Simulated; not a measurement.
# Mn2Ni4O8, PBE +U: a self-consistent calculation at fixed positions

Program: an electronic-structure code (development build), plane waves with its own PAW datasets. The cell is a known structure type with other elements put in, then strained and with its atoms displaced. It was generated, and needn't be a real material.

## Input

Lengths are in Å, energies in eV and positions fractional. Keys for the starting density, mixing and convergence are left out.

```yaml
crystal:
  lattice:
    - [0.076325, 4.358748, 4.472864]
    - [4.378558, 0.091795, 4.457394]
    - [4.409538, 4.374258, 0.060815]
  atoms:
    - { symbol: Mn, position: [0.005881, 0.99528, 0.98894] }
    - { symbol: Mn, position: [0.240436, 0.256177, 0.257849] }
    - { symbol: Ni, position: [0.616491, 0.634368, 0.622128] }
    - { symbol: Ni, position: [0.131403, 0.631124, 0.61902] }
    - { symbol: Ni, position: [0.625852, 0.622809, 0.11762] }
    - { symbol: Ni, position: [0.631172, 0.129355, 0.618238] }
    - { symbol: O, position: [0.380147, 0.380026, 0.357003] }
    - { symbol: O, position: [0.391139, 0.865101, 0.86463] }
    - { symbol: O, position: [0.389337, 0.379575, 0.880906] }
    - { symbol: O, position: [0.88926, 0.368124, 0.881878] }
    - { symbol: O, position: [0.865573, 0.377543, 0.380942] }
    - { symbol: O, position: [0.858128, 0.888657, 0.878649] }
    - { symbol: O, position: [0.370646, 0.869871, 0.387391] }
    - { symbol: O, position: [0.883534, 0.863369, 0.383488] }
kpoints:
  mp_grid: { grid: [4, 4, 4], shift: [0.5, 0.0, 0.0] }
magnetization:
  spin_polarized: true
scf:
  occupations: { method: cold, width: 0.0137 }
hamiltonian:
  pseudopotentials: { kind: paw }
  xc: pbe
  hubbard:
    projectors: all-electron-ortho-atomic
    sites:
      - { species: Mn, l: d, u_eff: 3.24 }
      - { species: Ni, l: d, u_eff: 4.79 }
total_charge: -1
basis:
  ecutwfc: 420
```

## Result

- Free energy: -35671.9644 eV per cell, -2547.9975 eV per atom (its zero depends on the PAW datasets)
- Energy extrapolated to zero smearing: -35671.9645 eV per cell
- Valence electrons: 151
- k-points at the start of the run: 32
- Spin: collinear
- Total spin moment of the cell: about -11.0 μB

Electrons near each atom are the smooth valence density's integral over a sphere (radii in Å: Mn 1.40, Ni 1.38, O 0.95). The spheres may overlap, only waves up to 11 Å⁻¹ are summed, and the values aren't ionic charges. The spin moments are the program's own, from other spheres that don't overlap.

| Atom | Electrons | Spin moment, μB |
|---|---|---|
| Mn 1 | 14.95 | -3.30 |
| Mn 2 | 15.07 | -3.23 |
| Ni 3 | 17.34 | -1.62 |
| Ni 4 | 17.21 | -1.64 |
| Ni 5 | 17.29 | 1.64 |
| Ni 6 | 17.22 | -1.65 |
| O 7 | 5.65 | 0.07 |
| O 8 | 5.67 | 0.06 |
| O 9 | 5.63 | 0.03 |
| O 10 | 5.64 | 0.11 |
| O 11 | 5.67 | 0.05 |
| O 12 | 5.66 | 0.06 |
| O 13 | 5.66 | 0.03 |
| O 14 | 5.63 | -0.01 |

Long-wave Fourier components of the smooth valence density, as its integral over the cell times exp(-iG·r), in electrons:

| h k l | d, Å | Re | Im |
|---|---|---|---|
| 1 1 1 | 5.134 | -9.19 | -8.30 |
| 0 0 1 | 5.041 | -11.0 | 10.2 |
| 1 0 0 | 5.015 | -10.4 | 9.62 |
| 0 1 0 | 4.991 | -10.1 | 11.2 |
| 1 1 0 | 4.434 | 3.13 | -0.49 |
| 0 1 1 | 4.355 | -2.54 | 2.18 |
| 1 0 1 | 4.319 | -0.65 | 0.30 |
| 1 2 1 | 3.123 | 20.6 | 1.59 |
| 2 1 1 | 3.121 | 20.6 | -2.19 |
| 1 1 2 | 3.105 | 20.8 | -1.14 |
| 1 0 -1 | 3.091 | 20.5 | 1.92 |
| 0 1 -1 | 3.068 | 20.6 | -3.39 |
| 1 -1 0 | 3.030 | 20.3 | 2.82 |
| 2 2 1 | 2.689 | 23.8 | -27.8 |

This state isn't known to be the ground state.
